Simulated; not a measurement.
# H8P4Na4, r2SCAN: a self-consistent calculation at fixed positions

Program: an electronic-structure code (development build), plane waves with its own PAW datasets. The cell is disordered. It was generated, and needn't be a real material.

## Input

Lengths are in Å, energies in eV and positions fractional. Keys for the starting density, mixing and convergence are left out.

```yaml
crystal:
  lattice:
    - [5.454613, -0.147762, -0.625082]
    - [-0.537336, 6.776001, 0.025962]
    - [1.19132, 0.453121, 6.81688]
  atoms:
    - { symbol: H, position: [0.670978, 0.653063, 0.646134] }
    - { symbol: H, position: [0.929388, 0.414077, 0.532934] }
    - { symbol: H, position: [0.785555, 0.653266, 0.097462] }
    - { symbol: H, position: [0.282105, 0.055963, 0.253302] }
    - { symbol: H, position: [0.557837, 0.532222, 0.823761] }
    - { symbol: H, position: [0.576393, 0.437476, 0.602312] }
    - { symbol: H, position: [0.713676, 0.235102, 0.556468] }
    - { symbol: H, position: [0.182568, 0.809134, 0.326239] }
    - { symbol: P, position: [0.054802, 0.147153, 0.470657] }
    - { symbol: P, position: [0.974059, 0.4445, 0.234951] }
    - { symbol: P, position: [0.510374, 0.318485, 0.206463] }
    - { symbol: P, position: [0.077267, 0.88331, 0.069311] }
    - { symbol: Na, position: [0.118811, 0.746044, 0.668771] }
    - { symbol: Na, position: [0.630374, 0.866776, 0.349108] }
    - { symbol: Na, position: [0.182961, 0.28745, 0.865842] }
    - { symbol: Na, position: [0.638208, 0.979402, 0.852951] }
kpoints:
  mp_grid: { grid: [4, 3, 3], shift: [0.5, 0.5, 0.5] }
magnetization:
  spin_polarized: false
scf:
  occupations: { method: fermi_dirac }
  lower_state_search: "off"
hamiltonian:
  pseudopotentials: { kind: paw }
  xc: r2scan
basis:
  ecutwfc: 500
```

## Result

- Free energy: -9107.9687 eV per cell, -569.2480 eV per atom (its zero depends on the PAW datasets)
- Energy extrapolated to zero smearing: -9107.9068 eV per cell
- Valence electrons: 64
- k-points at the start of the run: 18
- Spin: not polarised

Electrons near each atom are the smooth valence density's integral over a sphere (radii in Å: H 0.66, P 1.39, Na 1.40). The spheres may overlap, only waves up to 11 Å⁻¹ are summed, and the values aren't ionic charges.

| Atom | Electrons |
|---|---|
| H 1 | 0.54 |
| H 2 | 0.51 |
| H 3 | 0.52 |
| H 4 | 0.53 |
| H 5 | 0.48 |
| H 6 | 0.47 |
| H 7 | 0.51 |
| H 8 | 0.53 |
| P 9 | 4.15 |
| P 10 | 4.06 |
| P 11 | 3.97 |
| P 12 | 4.14 |
| Na 13 | 8.21 |
| Na 14 | 8.21 |
| Na 15 | 8.23 |
| Na 16 | 8.17 |

Long-wave Fourier components of the smooth valence density, as its integral over the cell times exp(-iG·r), in electrons:

| h k l | d, Å | Re | Im |
|---|---|---|---|
| 0 0 1 | 6.910 | 0.52 | 2.91 |
| 0 1 0 | 6.746 | 9.17 | 2.17 |
| 1 0 0 | 5.451 | 4.17 | -0.92 |
| 0 1 1 | 4.984 | 0.43 | -5.29 |
| 0 1 -1 | 4.685 | 0.77 | -7.26 |
| 1 -1 0 | 4.486 | -0.06 | 6.58 |
| 1 0 1 | 4.418 | 5.32 | 1.26 |
| 1 0 -1 | 4.154 | -8.44 | -6.85 |
| 1 1 0 | 4.030 | -11.4 | 5.73 |
| 1 -1 1 | 3.782 | 2.46 | -0.54 |
| 1 -1 -1 | 3.744 | 4.89 | 2.65 |
| 1 1 1 | 3.615 | -12.0 | 4.39 |
| 0 0 2 | 3.455 | -8.93 | 10.1 |
| 0 2 0 | 3.373 | -7.00 | 13.9 |

This state isn't known to be the ground state.
